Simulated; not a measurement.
# O6RuBa2La, LDA: a self-consistent calculation at fixed positions

Program: an electronic-structure code (development build), plane waves with its own PAW datasets. The cell is a known structure type with other elements put in, at an estimated volume. It was generated, and needn't be a real material.

## Input

Lengths are in Å, energies in eV and positions fractional. Keys for the starting density, mixing and convergence are left out.

```yaml
crystal:
  lattice:
    - [0.0, 4.221308, 4.221308]
    - [4.221308, 0.0, 4.221308]
    - [4.221308, 4.221308, 0.0]
  atoms:
    - { symbol: O, position: [0.7656, 0.2344, 0.2344] }
    - { symbol: O, position: [0.2344, 0.7656, 0.2344] }
    - { symbol: O, position: [0.2344, 0.7656, 0.7656] }
    - { symbol: O, position: [0.7656, 0.2344, 0.7656] }
    - { symbol: O, position: [0.2344, 0.2344, 0.7656] }
    - { symbol: O, position: [0.7656, 0.7656, 0.2344] }
    - { symbol: Ru, position: [0.0, 0.0, 0.0] }
    - { symbol: Ba, position: [0.25, 0.25, 0.25] }
    - { symbol: Ba, position: [0.75, 0.75, 0.75] }
    - { symbol: La, position: [0.5, 0.5, 0.5] }
kpoints:
  mp_grid: { grid: [4, 4, 4], shift: [0.0, 0.0, 0.0] }
magnetization:
  spin_polarized: false
scf:
  occupations: { method: gaussian, width: 0.1239 }
  lower_state_search: "off"
hamiltonian:
  pseudopotentials: { kind: paw }
  xc: lda
basis:
  ecutwfc: 420
```

## Result

- Free energy: -26734.1314 eV per cell, -2673.4131 eV per atom (its zero depends on the PAW datasets)
- Energy extrapolated to zero smearing: -26734.0972 eV per cell
- Valence electrons: 83
- k-points at the start of the run: 8
- Spin: not polarised

Electrons near each atom are the smooth valence density's integral over a sphere (radii in Å: O 0.95, Ru 1.40, Ba 1.40, La 1.40). The spheres may overlap, only waves up to 11 Å⁻¹ are summed, and the values aren't ionic charges.

| Atom | Electrons |
|---|---|
| O 1 | 5.65 |
| O 2 | 5.65 |
| O 3 | 5.65 |
| O 4 | 5.65 |
| O 5 | 5.65 |
| O 6 | 5.65 |
| Ru 7 | 15.75 |
| Ba 8 | 7.34 |
| Ba 9 | 7.34 |
| La 10 | 8.71 |

Long-wave Fourier components of the smooth valence density, as the integral over the cell of the density times exp(-iG·r), in electrons:

| h k l | d, Å | Re | Im |
|---|---|---|---|
| 0 0 1 | 4.874 | 8.66 | 0.00 |
| 0 1 0 | 4.874 | 8.66 | 0.00 |
| 1 0 0 | 4.874 | 8.66 | 0.00 |
| 1 1 1 | 4.874 | 8.66 | 0.00 |
| 0 1 1 | 4.221 | 18.0 | 0.00 |
| 1 0 1 | 4.221 | 18.0 | 0.00 |
| 1 1 0 | 4.221 | 18.0 | 0.00 |
| 0 1 -1 | 2.985 | 11.6 | 0.00 |
| 1 0 -1 | 2.985 | 11.6 | 0.00 |
| 1 1 2 | 2.985 | 11.6 | 0.00 |
| 1 2 1 | 2.985 | 11.6 | 0.00 |
| 1 -1 0 | 2.985 | 11.6 | 0.00 |
| 2 1 1 | 2.985 | 11.6 | 0.00 |
| 0 1 2 | 2.546 | 4.24 | 0.00 |

This state isn't known to be the ground state.
